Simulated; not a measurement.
# Tl3Sm3Mg3Zn, PBE: a self-consistent calculation at fixed positions

Program: an electronic-structure code (development build), plane waves with its own PAW datasets. The cell is a crystal's, with a point defect. It was generated, and needn't be a real material.

## Input

Lengths are in Å, energies in eV and positions fractional. Keys for the starting density, mixing and convergence are left out.

```yaml
crystal:
  lattice:
    - [3.893861, 6.771143, -0.002127]
    - [-3.900168, 6.774785, -0.004152]
    - [0.001241, -0.002222, 4.793424]
  atoms:
    - { symbol: Tl, position: [0.336647, 0.333464, 0.503691] }
    - { symbol: Tl, position: [0.66933, 0.656637, 0.502626] }
    - { symbol: Tl, position: [0.999582, 0.993408, 0.994627] }
    - { symbol: Sm, position: [0.574612, 0.432094, 0.992003] }
    - { symbol: Sm, position: [0.430349, 0.004357, 0.99665] }
    - { symbol: Sm, position: [0.003385, 0.575406, 0.99232] }
    - { symbol: Mg, position: [0.239711, 0.756988, 0.485211] }
    - { symbol: Mg, position: [0.75236, 0.004628, 0.484006] }
    - { symbol: Mg, position: [0.006217, 0.239982, 0.490214] }
    - { symbol: Zn, position: [0.078422, 0.608746, 0.491701] }
kpoints:
  mp_grid: { grid: [3, 3, 4], shift: [0.5, 0.5, 0.5] }
magnetization:
  spin_polarized: false
scf:
  occupations: { method: fermi_dirac }
  lower_state_search: "off"
hamiltonian:
  pseudopotentials: { kind: paw }
  xc: pbe
basis:
  ecutwfc: 420
```

## Result

- Free energy: -68141.5831 eV per cell, -6814.1583 eV per atom (its zero depends on the PAW datasets)
- Energy extrapolated to zero smearing: -68140.3197 eV per cell
- Valence electrons: 129
- k-points at the start of the run: 18
- Spin: not polarised

Electrons near each atom are the smooth valence density's integral over a sphere (radii in Å: Tl 1.40, Sm 1.40, Mg 1.40, Zn 1.40). The spheres may overlap, only waves up to 11 Å⁻¹ are summed, and the values aren't ionic charges.

| Atom | Electrons |
|---|---|
| Tl 1 | 11.77 |
| Tl 2 | 11.44 |
| Tl 3 | 11.40 |
| Sm 4 | 13.64 |
| Sm 5 | 13.64 |
| Sm 6 | 13.88 |
| Mg 7 | 9.22 |
| Mg 8 | 8.88 |
| Mg 9 | 8.86 |
| Zn 10 | 12.31 |

Long-wave Fourier components of the smooth valence density, as its integral over the cell times exp(-iG·r), in electrons:

| h k l | d, Å | Re | Im |
|---|---|---|---|
| 1 1 0 | 6.773 | -4.91 | 11.3 |
| 0 1 0 | 6.758 | -10.2 | 7.09 |
| 1 0 0 | 6.753 | 8.54 | -5.22 |
| 0 0 1 | 4.793 | -9.15 | -0.51 |
| 1 1 -1 | 3.914 | 3.18 | -7.52 |
| 0 1 -1 | 3.912 | 7.60 | -3.92 |
| 1 1 1 | 3.911 | 4.35 | -8.68 |
| 1 0 -1 | 3.909 | -7.54 | 5.77 |
| 1 0 1 | 3.909 | -8.11 | 3.71 |
| 1 2 0 | 3.909 | 2.71 | -9.50 |
| 0 1 1 | 3.908 | 8.76 | -6.08 |
| 2 1 0 | 3.905 | 8.55 | 13.2 |
| 1 -1 0 | 3.897 | -2.71 | -6.08 |
| 2 2 0 | 3.386 | 6.60 | -7.13 |

This state isn't known to be the ground state.
